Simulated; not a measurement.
# Pt7Yb5Si3, r2SCAN: a self-consistent calculation at fixed positions

Program: an electronic-structure code (development build), plane waves with its own PAW datasets. The system is an isolated atom, molecule or cluster in a periodic box.

## Input

Lengths are in Å, energies in eV and positions fractional. Keys for the starting density, mixing and convergence are left out.

```yaml
crystal:
  lattice:
    - [15.653487, 0.0, 0.0]
    - [0.0, 14.169347, 0.0]
    - [0.0, 0.0, 14.559991]
  atoms:
    - { symbol: Pt, position: [0.339179563, 0.477171113, 0.406431422] }
    - { symbol: Yb, position: [0.368479727, 0.594855607, 0.582574272] }
    - { symbol: Pt, position: [0.285344274, 0.412670171, 0.5903191] }
    - { symbol: Si, position: [0.408223403, 0.344333471, 0.498330917] }
    - { symbol: Yb, position: [0.488773544, 0.369495592, 0.32478944] }
    - { symbol: Yb, position: [0.692982819, 0.458465963, 0.428369383] }
    - { symbol: Pt, position: [0.572154715, 0.560903749, 0.306774432] }
    - { symbol: Si, position: [0.441504161, 0.619544771, 0.393252821] }
    - { symbol: Yb, position: [0.453479017, 0.386246553, 0.693225568] }
    - { symbol: Yb, position: [0.584969292, 0.684767896, 0.50745804] }
    - { symbol: Pt, position: [0.568489721, 0.315232104, 0.505031813] }
    - { symbol: Pt, position: [0.714655726, 0.582247493, 0.625811322] }
    - { symbol: Pt, position: [0.53184429, 0.575989834, 0.67959398] }
    - { symbol: Pt, position: [0.504971357, 0.495241007, 0.489319649] }
    - { symbol: Si, position: [0.612341606, 0.439463629, 0.604490619] }
kpoints:
  mp_grid: { grid: [1, 1, 1], shift: [0.0, 0.0, 0.0] }
magnetization:
  spin_polarized: false
scf:
  occupations: { method: fermi_dirac }
  lower_state_search: standard
hamiltonian:
  pseudopotentials: { kind: paw }
  xc: r2scan
basis:
  ecutwfc: 500
```

## Result

- Free energy: -158698.1844 eV per cell, -10579.8790 eV per atom (its zero depends on the PAW datasets)
- Energy extrapolated to zero smearing: -158697.8491 eV per cell
- Valence electrons: 258
- k-points at the start of the run: 1
- Spin: not polarised

Electrons near each atom are the smooth valence density's integral over a sphere (radii in Å: Pt 1.40, Yb 1.40, Si 1.40). The spheres may overlap, only waves up to 11 Å⁻¹ are summed, and the values aren't ionic charges.

| Atom | Electrons |
|---|---|
| Pt 1 | 16.89 |
| Yb 2 | 22.04 |
| Pt 3 | 16.86 |
| Si 4 | 3.29 |
| Yb 5 | 22.03 |
| Yb 6 | 22.00 |
| Pt 7 | 16.87 |
| Si 8 | 3.24 |
| Yb 9 | 22.01 |
| Yb 10 | 21.99 |
| Pt 11 | 17.00 |
| Pt 12 | 16.80 |
| Pt 13 | 16.90 |
| Pt 14 | 17.22 |
| Si 15 | 3.44 |

Long-wave Fourier components of the smooth valence density, as its integral over the cell times exp(-iG·r), in electrons:

| h k l | d, Å | Re | Im |
|---|---|---|---|
| 1 0 0 | 15.653 | -184 | 11.5 |
| 0 0 1 | 14.560 | -184 | 14.6 |
| 0 1 0 | 14.169 | -198 | -10.7 |
| 1 0 1 | 10.661 | 138 | -13.9 |
| 1 0 -1 | 10.661 | 114 | -4.86 |
| 1 1 0 | 10.505 | 118 | 5.33 |
| 1 -1 0 | 10.505 | 155 | -14.9 |
| 0 1 1 | 10.155 | 127 | -7.17 |
| 0 1 -1 | 10.155 | 150 | 12.9 |
| 1 1 1 | 8.519 | -83.3 | -5.52 |
| 1 1 -1 | 8.519 | -77.8 | 6.64 |
| 1 -1 1 | 8.519 | -118 | 15.9 |
| 1 -1 -1 | 8.519 | -82.1 | -8.66 |
| 2 0 0 | 7.827 | 52.8 | -13.1 |

This state isn't known to be the ground state.
